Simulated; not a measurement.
# Se2Ni2La, PBE: a self-consistent calculation at fixed positions

Program: an electronic-structure code (development build), plane waves with its own PAW datasets. The cell is a known structure type with other elements put in, at an estimated volume. It was generated, and needn't be a real material.

## Input

Lengths are in Å, energies in eV and positions fractional. Keys for the starting density, mixing and convergence are left out.

```yaml
crystal:
  lattice:
    - [0.0, 4.267912, 0.0]
    - [4.267912, 0.0, 0.0]
    - [2.133956, 2.133956, -4.911955]
  atoms:
    - { symbol: Se, position: [0.375, 0.375, 0.25] }
    - { symbol: Se, position: [0.625, 0.625, 0.75] }
    - { symbol: Ni, position: [0.75, 0.25, 0.5] }
    - { symbol: Ni, position: [0.25, 0.75, 0.5] }
    - { symbol: La, position: [0.0, 0.0, 0.0] }
kpoints:
  mp_grid: { grid: [5, 5, 4], shift: [0.5, 0.5, 0.5] }
magnetization:
  spin_polarized: false
scf:
  occupations: { method: fermi_dirac }
  lower_state_search: "off"
hamiltonian:
  pseudopotentials: { kind: paw }
  xc: pbe
basis:
  ecutwfc: 420
```

## Result

- Free energy: -28870.8561 eV per cell, -5774.1712 eV per atom (its zero depends on the PAW datasets)
- Energy extrapolated to zero smearing: -28870.8088 eV per cell
- Valence electrons: 79
- k-points at the start of the run: 30
- Spin: not polarised

Electrons near each atom are the smooth valence density's integral over a sphere (radii in Å: Se 1.40, Ni 1.38, La 1.40). The spheres may overlap, only waves up to 11 Å⁻¹ are summed, and the values aren't ionic charges.

| Atom | Electrons |
|---|---|
| Se 1 | 15.33 |
| Se 2 | 15.33 |
| Ni 3 | 17.73 |
| Ni 4 | 17.73 |
| La 5 | 8.23 |

Long-wave Fourier components of the smooth valence density, as its integral over the cell times exp(-iG·r), in electrons:

| h k l | d, Å | Re | Im |
|---|---|---|---|
| 0 0 1 | 4.912 | -25.0 | 0.00 |
| 0 1 0 | 3.914 | -11.9 | 0.00 |
| 0 1 1 | 3.914 | -11.9 | 0.00 |
| 1 0 0 | 3.914 | -11.9 | 0.00 |
| 1 0 1 | 3.914 | -11.9 | 0.00 |
| 1 1 1 | 3.018 | -1.58 | 0.00 |
| 1 -1 0 | 3.018 | -1.58 | 0.00 |
| 0 1 2 | 2.598 | 16.8 | 0.00 |
| 0 1 -1 | 2.598 | 16.8 | 0.00 |
| 1 0 2 | 2.598 | 16.8 | 0.00 |
| 1 0 -1 | 2.598 | 16.8 | 0.00 |
| 1 1 0 | 2.571 | 28.1 | 0.00 |
| 1 1 2 | 2.571 | 28.1 | 0.00 |
| 1 -1 1 | 2.571 | 28.1 | 0.00 |

This state isn't known to be the ground state.
